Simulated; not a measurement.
# Cu2Pd4O8, PBE: a self-consistent calculation at fixed positions

Program: an electronic-structure code (development build), plane waves with its own PAW datasets. The cell is a known structure type with other elements put in, then strained and with its atoms displaced. It was generated, and needn't be a real material.

## Input

Lengths are in Å, energies in eV and positions fractional. Keys for the starting density, mixing and convergence are left out.

```yaml
crystal:
  lattice:
    - [-3.159788, 3.075616, 4.070704]
    - [3.18444, -3.10748, 4.114881]
    - [3.263689, 3.211381, -4.095611]
  atoms:
    - { symbol: Cu, position: [0.157343, 0.842136, 0.287433] }
    - { symbol: Cu, position: [0.887966, 0.083251, 0.731456] }
    - { symbol: Pd, position: [0.988475, 0.534055, 0.510422] }
    - { symbol: Pd, position: [0.471557, 0.544849, 0.492322] }
    - { symbol: Pd, position: [0.514515, 0.507285, 0.055264] }
    - { symbol: Pd, position: [0.581967, 0.005606, 0.058023] }
    - { symbol: O, position: [0.702316, 0.285182, 0.494277] }
    - { symbol: O, position: [0.278134, 0.279569, 0.562458] }
    - { symbol: O, position: [0.278301, 0.25943, 0.037265] }
    - { symbol: O, position: [0.232827, 0.714765, 0.994108] }
    - { symbol: O, position: [0.284242, 0.757834, 0.539824] }
    - { symbol: O, position: [0.714534, 0.234568, 0.961912] }
    - { symbol: O, position: [0.736785, 0.75271, 0.957915] }
    - { symbol: O, position: [0.720268, 0.744642, 0.496308] }
kpoints:
  mp_grid: { grid: [4, 4, 4], shift: [0.5, 0.5, 0.5] }
magnetization:
  spin_polarized: false
scf:
  occupations: { method: fermi_dirac }
  lower_state_search: "off"
hamiltonian:
  pseudopotentials: { kind: paw }
  xc: pbe
basis:
  ecutwfc: 420
```

## Result

- Free energy: -45661.6605 eV per cell, -3261.5472 eV per atom (its zero depends on the PAW datasets)
- Energy extrapolated to zero smearing: -45661.5195 eV per cell
- Valence electrons: 158
- k-points at the start of the run: 32
- Spin: not polarised

Electrons near each atom are the smooth valence density's integral over a sphere (radii in Å: Cu 1.40, Pd 1.40, O 0.95). The spheres may overlap, only waves up to 11 Å⁻¹ are summed, and the values aren't ionic charges.

| Atom | Electrons |
|---|---|
| Cu 1 | 19.17 |
| Cu 2 | 19.01 |
| Pd 3 | 17.27 |
| Pd 4 | 18.13 |
| Pd 5 | 17.50 |
| Pd 6 | 17.52 |
| O 7 | 5.51 |
| O 8 | 5.44 |
| O 9 | 5.61 |
| O 10 | 5.52 |
| O 11 | 5.85 |
| O 12 | 5.54 |
| O 13 | 5.59 |
| O 14 | 5.83 |

Long-wave Fourier components of the smooth valence density, as its integral over the cell times exp(-iG·r), in electrons:

| h k l | d, Å | Re | Im |
|---|---|---|---|
| 0 1 0 | 5.079 | -8.20 | 13.2 |
| 1 0 -1 | 5.049 | -5.78 | -3.34 |
| 0 1 -1 | 5.004 | 4.94 | -14.8 |
| 1 0 0 | 4.965 | -12.2 | 3.78 |
| 0 0 1 | 4.575 | -7.43 | -4.89 |
| 1 -1 0 | 4.428 | 0.22 | 7.59 |
| 1 1 -1 | 4.093 | -2.83 | 9.97 |
| 1 -1 -1 | 3.223 | 27.6 | -3.75 |
| 1 -1 1 | 3.142 | -22.7 | 13.6 |
| 1 1 -2 | 3.052 | -28.7 | -4.13 |
| 1 1 0 | 3.048 | 30.3 | 11.0 |
| 0 2 -1 | 3.020 | -22.8 | 0.66 |
| 2 0 -1 | 2.991 | 25.4 | -15.0 |
| 0 1 1 | 2.740 | 35.7 | -3.14 |

This state isn't known to be the ground state.
